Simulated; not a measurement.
# B2O6Li2Cd2, r2SCAN: a self-consistent calculation at fixed positions

Program: an electronic-structure code (development build), plane waves with its own PAW datasets. The cell is a known structure type with other elements put in, at an estimated volume, with no exact symmetry. It was generated, and needn't be a real material.

## Input

Lengths are in Å, energies in eV and positions fractional. Keys for the starting density, mixing and convergence are left out.

```yaml
crystal:
  lattice:
    - [1.93779227, 3.96855441, 2.58671994]
    - [5.96368169, 0.00459605, -0.00738758]
    - [-0.02575285, 0.12827472, -5.17930607]
  atoms:
    - { symbol: B, position: [0.181102, 0.691655, 0.936102] }
    - { symbol: B, position: [0.828292, 0.280174, 0.074664] }
    - { symbol: O, position: [0.364293, 0.835657, 0.842429] }
    - { symbol: O, position: [0.646637, 0.160032, 0.133338] }
    - { symbol: O, position: [0.246598, 0.684924, 0.196624] }
    - { symbol: O, position: [0.731242, 0.289568, 0.777192] }
    - { symbol: Li, position: [0.410708, 0.345895, 0.346506] }
    - { symbol: Li, position: [0.584418, 0.648453, 0.666209] }
    - { symbol: Cd, position: [0.108836, 0.277227, 0.716438] }
    - { symbol: Cd, position: [0.827926, 0.755348, 0.240405] }
    - { symbol: O, position: [0.106375, 0.299408, 0.334638] }
    - { symbol: O, position: [0.973462, 0.682935, 0.718557] }
kpoints:
  mp_grid: { grid: [5, 4, 4], shift: [0.0, 0.0, 0.5] }
magnetization:
  spin_polarized: false
scf:
  occupations: { method: fermi_dirac, width: 0.0628 }
  lower_state_search: "off"
hamiltonian:
  pseudopotentials: { kind: paw }
  xc: r2scan
basis:
  ecutwfc: 500
```

## Result

- Free energy: -20676.1175 eV per cell, -1723.0098 eV per atom (its zero depends on the PAW datasets)
- Energy extrapolated to zero smearing: -20676.1175 eV per cell
- Valence electrons: 88
- k-points at the start of the run: 40
- Spin: not polarised

Electrons near each atom are the smooth valence density's integral over a sphere (radii in Å: B 1.15, O 0.95, Li 1.40, Cd 1.40). The spheres may overlap, only waves up to 11 Å⁻¹ are summed, and the values aren't ionic charges.

| Atom | Electrons |
|---|---|
| B 1 | 6.66 |
| B 2 | 4.67 |
| O 3 | 5.73 |
| O 4 | 5.80 |
| O 5 | 6.09 |
| O 6 | 5.93 |
| Li 7 | 4.66 |
| Li 8 | 3.83 |
| Cd 9 | 19.02 |
| Cd 10 | 18.88 |
| O 11 | 5.92 |
| O 12 | 6.19 |

Long-wave Fourier components of the smooth valence density, as its integral over the cell times exp(-iG·r), in electrons:

| h k l | d, Å | Re | Im |
|---|---|---|---|
| 0 1 0 | 5.380 | -7.98 | -0.30 |
| 0 0 1 | 4.407 | 3.95 | 1.05 |
| 1 0 -1 | 4.309 | -22.1 | -0.46 |
| 1 1 0 | 4.214 | -16.7 | 0.58 |
| 1 0 0 | 4.030 | 19.4 | 1.57 |
| 0 1 1 | 3.859 | 24.3 | 2.98 |
| 1 1 -1 | 3.849 | -13.2 | 0.91 |
| 0 1 -1 | 3.087 | -13.2 | 8.22 |
| 1 -1 -1 | 3.024 | -4.67 | 5.29 |
| 1 2 0 | 2.885 | -12.5 | -0.78 |
| 1 -1 0 | 2.712 | 2.79 | 5.93 |
| 0 2 0 | 2.690 | -43.6 | 2.74 |
| 1 1 1 | 2.599 | 27.3 | 6.19 |
| 1 0 -2 | 2.590 | -21.6 | 0.64 |

This state isn't known to be the ground state.
